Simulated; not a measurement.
# Tm2Rb2, LDA +U with spin-orbit coupling: a self-consistent calculation at fixed positions

Program: an electronic-structure code (development build), plane waves with its own PAW datasets. The cell is a known structure type with other elements put in, at an estimated volume. It was generated, and needn't be a real material.

## Input

Lengths are in Å, energies in eV and positions fractional. Keys for the starting density, mixing and convergence are left out.

```yaml
crystal:
  lattice:
    - [5.526617, 0.0, 0.0]
    - [0.0, 5.526617, 0.0]
    - [0.0, 0.0, 4.729841]
  atoms:
    - { symbol: Tm, position: [0.5, 0.5, 0.0], spin: 2, spin_axis: [0.0, 0.0, 1.0] }
    - { symbol: Rb, position: [0.0, 0.5, 0.5] }
    - { symbol: Rb, position: [0.5, 0.0, 0.5] }
    - { symbol: Tm, position: [0.0, 0.0, 0.0], spin: -2, spin_axis: [0.0, 0.0, 1.0] }
kpoints:
  mp_grid: { grid: [3, 3, 4], shift: [0.5, 0.5, 0.0] }
magnetization:
  noncollinear: true
  spin_orbit: true
scf:
  occupations: { method: fermi_dirac }
hamiltonian:
  pseudopotentials: { kind: paw_fr }
  xc: lda
  hubbard:
    projectors: all-electron-ortho-atomic
    sites: [{ species: Tm, l: f, u_eff: 6.15 }]
basis:
  ecutwfc: 420
```

## Result

- Free energy: -31732.9843 eV per cell, -7933.2461 eV per atom (its zero depends on the PAW datasets)
- Energy extrapolated to zero smearing: -31732.9144 eV per cell
- Valence electrons: 64
- k-points at the start of the run: 36 (the crystal's symmetry wasn't imposed)
- Spin: spinor wavefunctions, with every site's spin moment under 0.01 μB

Electrons near each atom are the smooth valence density's integral over a sphere (radii in Å: Tm 1.40, Rb 1.40). The spheres may overlap, only waves up to 11 Å⁻¹ are summed, and the values aren't ionic charges.

| Atom | Electrons |
|---|---|
| Tm 1 | 20.92 |
| Rb 2 | 7.57 |
| Rb 3 | 7.57 |
| Tm 4 | 20.92 |

Eigenvalues of the Hubbard occupation matrices (spin and orbital together):

- Tm 1 4f: 0.00 1.00 1.00 1.00 1.00 1.00 1.00 1.00 1.00 1.00 1.00 1.00 1.00 1.00
- Tm 4 4f: 0.00 1.00 1.00 1.00 1.00 1.00 1.00 1.00 1.00 1.00 1.00 1.00 1.00 1.00

Long-wave Fourier components of the smooth valence density, as its integral over the cell times exp(-iG·r), in electrons:

| h k l | d, Å | Re | Im |
|---|---|---|---|
| 0 0 1 | 4.730 | 25.9 | 0.00 |
| 1 1 0 | 3.908 | 25.0 | 0.00 |
| 1 -1 0 | 3.908 | 25.0 | 0.00 |
| 1 1 1 | 3.013 | 40.0 | 0.00 |
| 1 1 -1 | 3.013 | 40.0 | 0.00 |
| 1 -1 1 | 3.013 | 40.0 | 0.00 |
| 1 -1 -1 | 3.013 | 40.0 | 0.00 |
| 0 2 0 | 2.763 | 37.7 | 0.00 |
| 2 0 0 | 2.763 | 37.7 | 0.00 |
| 0 2 1 | 2.386 | 21.7 | 0.00 |
| 0 2 -1 | 2.386 | 21.7 | 0.00 |
| 2 0 1 | 2.386 | 21.7 | 0.00 |
| 2 0 -1 | 2.386 | 21.7 | 0.00 |
| 0 0 2 | 2.365 | 33.0 | 0.00 |

This state isn't known to be the ground state. An open f shell has many self-consistent states, and a run often ends in a higher one.
